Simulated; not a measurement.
# Ho2Ba2Fe4O10, r2SCAN: a self-consistent calculation at fixed positions

Program: an electronic-structure code (development build), plane waves with its own PAW datasets. The cell is a slab in vacuum. It was generated, and needn't be a real material.

## Input

Lengths are in Å, energies in eV and positions fractional. Keys for the starting density, mixing and convergence are left out.

```yaml
crystal:
  lattice:
    - [4.01454, 0.0, 0.0]
    - [-0.083228, 7.746492, 0.0]
    - [0.0, 0.0, 23.20504603]
  atoms:
    - { symbol: Ho, position: [0.031084, 0.462332, 0.46402416], spin: 4.0 }
    - { symbol: Ho, position: [0.019569, 0.509408, 0.63370036], spin: -4.0 }
    - { symbol: Ba, position: [0.077597, 0.007581, 0.45847661] }
    - { symbol: Ba, position: [0.050704, 0.015639, 0.63082637] }
    - { symbol: Fe, position: [0.486325, 0.269062, 0.37796923], spin: 4.0 }
    - { symbol: Fe, position: [0.428736, 0.27635, 0.55624374], spin: -4.0 }
    - { symbol: Fe, position: [0.487411, 0.742274, 0.38005173], spin: 4.0 }
    - { symbol: Fe, position: [0.468874, 0.751012, 0.54452207], spin: -4.0 }
    - { symbol: O, position: [0.541331, 0.99054, 0.36629964] }
    - { symbol: O, position: [0.506203, 0.019191, 0.54504053] }
    - { symbol: O, position: [0.989429, 0.325248, 0.37122852] }
    - { symbol: O, position: [0.995552, 0.334589, 0.5565949] }
    - { symbol: O, position: [0.996876, 0.703185, 0.36891165] }
    - { symbol: O, position: [0.017188, 0.708742, 0.54552347] }
    - { symbol: O, position: [0.547756, 0.320495, 0.46399417] }
    - { symbol: O, position: [0.470989, 0.336049, 0.63348888] }
    - { symbol: O, position: [0.394321, 0.693339, 0.45545031] }
    - { symbol: O, position: [0.492986, 0.70151, 0.63225232] }
kpoints:
  mp_grid: { grid: [5, 3, 1], shift: [0.0, 0.0, 0.0] }
magnetization:
  spin_polarized: true
scf:
  occupations: { method: gaussian, width: 0.0674 }
hamiltonian:
  pseudopotentials: { kind: paw }
  xc: r2scan
efield:
  axis: 3
  dipole_correction: true
basis:
  ecutwfc: 500
```

## Result

- Free energy: -58232.1586 eV per cell, -3235.1199 eV per atom (its zero depends on the PAW datasets)
- Energy extrapolated to zero smearing: -58232.1421 eV per cell
- Valence electrons: 186
- k-points at the start of the run: 8
- Spin: collinear
- Total spin moment of the cell: about 0.8 μB

Electrons near each atom are the smooth valence density's integral over a sphere (radii in Å: Ho 1.40, Ba 1.40, Fe 1.40, O 0.95). The spheres may overlap, only waves up to 11 Å⁻¹ are summed, and the values aren't ionic charges. The spin moments are the program's own, from other spheres that don't overlap.

| Atom | Electrons | Spin moment, μB |
|---|---|---|
| Ho 1 | 18.80 | 3.90 |
| Ho 2 | 18.79 | -3.73 |
| Ba 3 | 7.38 | -0.01 |
| Ba 4 | 7.33 | 0.01 |
| Fe 5 | 15.17 | 3.60 |
| Fe 6 | 16.16 | -3.23 |
| Fe 7 | 15.69 | 3.55 |
| Fe 8 | 15.63 | -3.50 |
| O 9 | 5.56 | 0.43 |
| O 10 | 5.67 | -0.20 |
| O 11 | 5.61 | 0.26 |
| O 12 | 5.78 | -0.18 |
| O 13 | 5.56 | 0.36 |
| O 14 | 5.70 | -0.21 |
| O 15 | 5.72 | 0.06 |
| O 16 | 5.70 | -0.14 |
| O 17 | 5.74 | 0.06 |
| O 18 | 5.61 | -0.12 |

Long-wave Fourier components of the smooth valence density, as its integral over the cell times exp(-iG·r), in electrons:

| h k l | d, Å | Re | Im |
|---|---|---|---|
| 0 0 1 | 23.205 | -152 | 1.47 |
| 0 0 2 | 11.602 | 72.0 | -1.74 |
| 0 1 0 | 7.747 | -32.8 | -2.76 |
| 0 0 3 | 7.735 | 7.65 | 2.31 |
| 0 1 1 | 7.348 | 27.2 | -6.17 |
| 0 1 -1 | 7.348 | 26.3 | 11.7 |
| 0 1 2 | 6.442 | -13.0 | 7.12 |
| 0 1 -2 | 6.442 | -11.8 | -12.2 |
| 0 0 4 | 5.801 | -46.3 | -5.70 |
| 0 1 3 | 5.473 | -1.31 | 1.69 |
| 0 1 -3 | 5.473 | -1.81 | 1.65 |
| 0 1 4 | 4.644 | 8.20 | -14.6 |
| 0 1 -4 | 4.644 | 6.71 | 14.6 |
| 0 0 5 | 4.641 | 35.6 | 12.1 |

A later search on this cell and these settings reached a state 7.4 meV per atom lower, so the state above isn't the ground state. An open f shell has many self-consistent states, and a run often ends in a higher one.
